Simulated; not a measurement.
# YbRuGa3, PBE: a self-consistent calculation at fixed positions

Program: an electronic-structure code (development build), plane waves with its own PAW datasets. The cell is a known structure type with other elements put in, at an estimated volume. It was generated, and needn't be a real material.

## Input

Lengths are in Å, energies in eV and positions fractional. Keys for the starting density, mixing and convergence are left out.

```yaml
crystal:
  lattice:
    - [0.0, 4.03628832, 0.0]
    - [4.03628832, 0.0, 0.0]
    - [2.01814366, 2.01814366, -5.14107861]
  atoms:
    - { symbol: Yb, position: [0.1483, 0.1483, 0.7034] }
    - { symbol: Ru, position: [0.52047, 0.52047, 0.95906] }
    - { symbol: Ga, position: [0.89813, 0.39813, 0.20374] }
    - { symbol: Ga, position: [0.39813, 0.89813, 0.20374] }
    - { symbol: Ga, position: [0.74362, 0.74362, 0.51276] }
kpoints:
  mp_grid: { grid: [5, 5, 4], shift: [0.0, 0.0, 0.0] }
magnetization:
  spin_polarized: true
scf:
  occupations: { method: fermi_dirac, width: 0.0377 }
hamiltonian:
  pseudopotentials: { kind: paw }
  xc: pbe
basis:
  ecutwfc: 420
```

## Result

- Free energy: -31023.8892 eV per cell, -6204.7778 eV per atom (its zero depends on the PAW datasets)
- Energy extrapolated to zero smearing: -31023.8809 eV per cell
- Valence electrons: 79
- k-points at the start of the run: 33
- Spin: collinear, with every site's spin moment under 0.01 μB

Electrons near each atom are the smooth valence density's integral over a sphere (radii in Å: Yb 1.40, Ru 1.40, Ga 1.40). The spheres may overlap, only waves up to 11 Å⁻¹ are summed, and the values aren't ionic charges.

| Atom | Electrons |
|---|---|
| Yb 1 | 22.10 |
| Ru 2 | 15.60 |
| Ga 3 | 12.48 |
| Ga 4 | 12.48 |
| Ga 5 | 12.58 |

Long-wave Fourier components of the smooth valence density, as its integral over the cell times exp(-iG·r), in electrons:

| h k l | d, Å | Re | Im |
|---|---|---|---|
| 0 0 1 | 5.141 | 2.25 | 2.51 |
| 0 1 1 | 3.757 | -0.91 | 3.18 |
| 1 0 0 | 3.757 | -0.91 | -3.17 |
| 1 0 1 | 3.757 | -0.91 | 3.18 |
| 0 1 0 | 3.757 | -0.91 | -3.17 |
| 1 1 1 | 2.854 | 16.3 | 0.00 |
| 1 -1 0 | 2.854 | 16.3 | 0.00 |
| 0 1 2 | 2.613 | -20.9 | 10.3 |
| 1 0 2 | 2.613 | -20.9 | 10.3 |
| 1 0 -1 | 2.613 | -20.9 | -10.3 |
| 0 1 -1 | 2.613 | -20.9 | -10.3 |
| 0 0 2 | 2.571 | -10.8 | -14.6 |
| 1 1 0 | 2.495 | -9.28 | -32.1 |
| 1 1 2 | 2.495 | -9.29 | 32.1 |

This state isn't known to be the ground state.
